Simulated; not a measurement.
# Hg2I4, a composed functional: a self-consistent calculation at fixed positions

Program: an electronic-structure code (development build), plane waves with its own PAW datasets. The cell is strained, with displaced atoms. It was generated, and needn't be a real material.

## Input

Lengths are in Å, energies in eV and positions fractional. Keys for the starting density, mixing and convergence are left out.

```yaml
crystal:
  lattice:
    - [4.416555, 0.005215, -0.130393]
    - [0.005215, 4.564753, -0.011085]
    - [-0.371098, -0.031548, 12.45465]
  atoms:
    - { symbol: Hg, position: [0.23309, 0.781421, 0.248832] }
    - { symbol: Hg, position: [0.713865, 0.257019, 0.755491] }
    - { symbol: I, position: [0.23154, 0.287733, 0.392281] }
    - { symbol: I, position: [0.26425, 0.220982, 0.895278] }
    - { symbol: I, position: [0.766449, 0.739233, 0.594391] }
    - { symbol: I, position: [0.771625, 0.767376, 0.110889] }
kpoints:
  mp_grid: { grid: [4, 4, 2], shift: [0.5, 0.5, 0.5] }
magnetization:
  spin_polarized: false
scf:
  occupations: { method: fermi_dirac }
  lower_state_search: "off"
hamiltonian:
  pseudopotentials: { kind: paw }
  xc: { exchange: r2scan, correlation: pbe }
basis:
  ecutwfc: 500
```

## Result

- Free energy: -57764.2437 eV per cell, -9627.3739 eV per atom (its zero depends on the PAW datasets)
- Energy extrapolated to zero smearing: -57764.2436 eV per cell
- Valence electrons: 108
- k-points at the start of the run: 16
- Spin: not polarised

Electrons near each atom are the smooth valence density's integral over a sphere (radii in Å: Hg 1.40, I 1.40). The spheres may overlap, only waves up to 11 Å⁻¹ are summed, and the values aren't ionic charges.

| Atom | Electrons |
|---|---|
| Hg 1 | 18.51 |
| Hg 2 | 18.42 |
| I 3 | 15.06 |
| I 4 | 15.08 |
| I 5 | 15.02 |
| I 6 | 15.12 |

Long-wave Fourier components of the smooth valence density, as the integral over the cell of the density times exp(-iG·r), in electrons:

| h k l | d, Å | Re | Im |
|---|---|---|---|
| 0 0 1 | 12.438 | -0.07 | -1.61 |
| 0 0 2 | 6.219 | -20.1 | 1.40 |
| 0 1 0 | 4.565 | 2.23 | 0.20 |
| 1 0 0 | 4.411 | 1.59 | -0.35 |
| 0 1 -1 | 4.292 | -25.5 | 0.27 |
| 0 1 1 | 4.279 | 37.5 | -3.29 |
| 1 0 -1 | 4.237 | 27.5 | 6.54 |
| 0 0 3 | 4.146 | -4.90 | 1.80 |
| 1 0 1 | 4.082 | -30.8 | -7.58 |
| 1 0 -2 | 3.703 | -41.7 | 3.96 |
| 0 1 -2 | 3.688 | -48.5 | 2.60 |
| 0 1 2 | 3.671 | 43.7 | 0.07 |
| 1 0 2 | 3.501 | 44.8 | -1.31 |
| 1 1 0 | 3.175 | -15.9 | 4.46 |

This state isn't known to be the ground state.
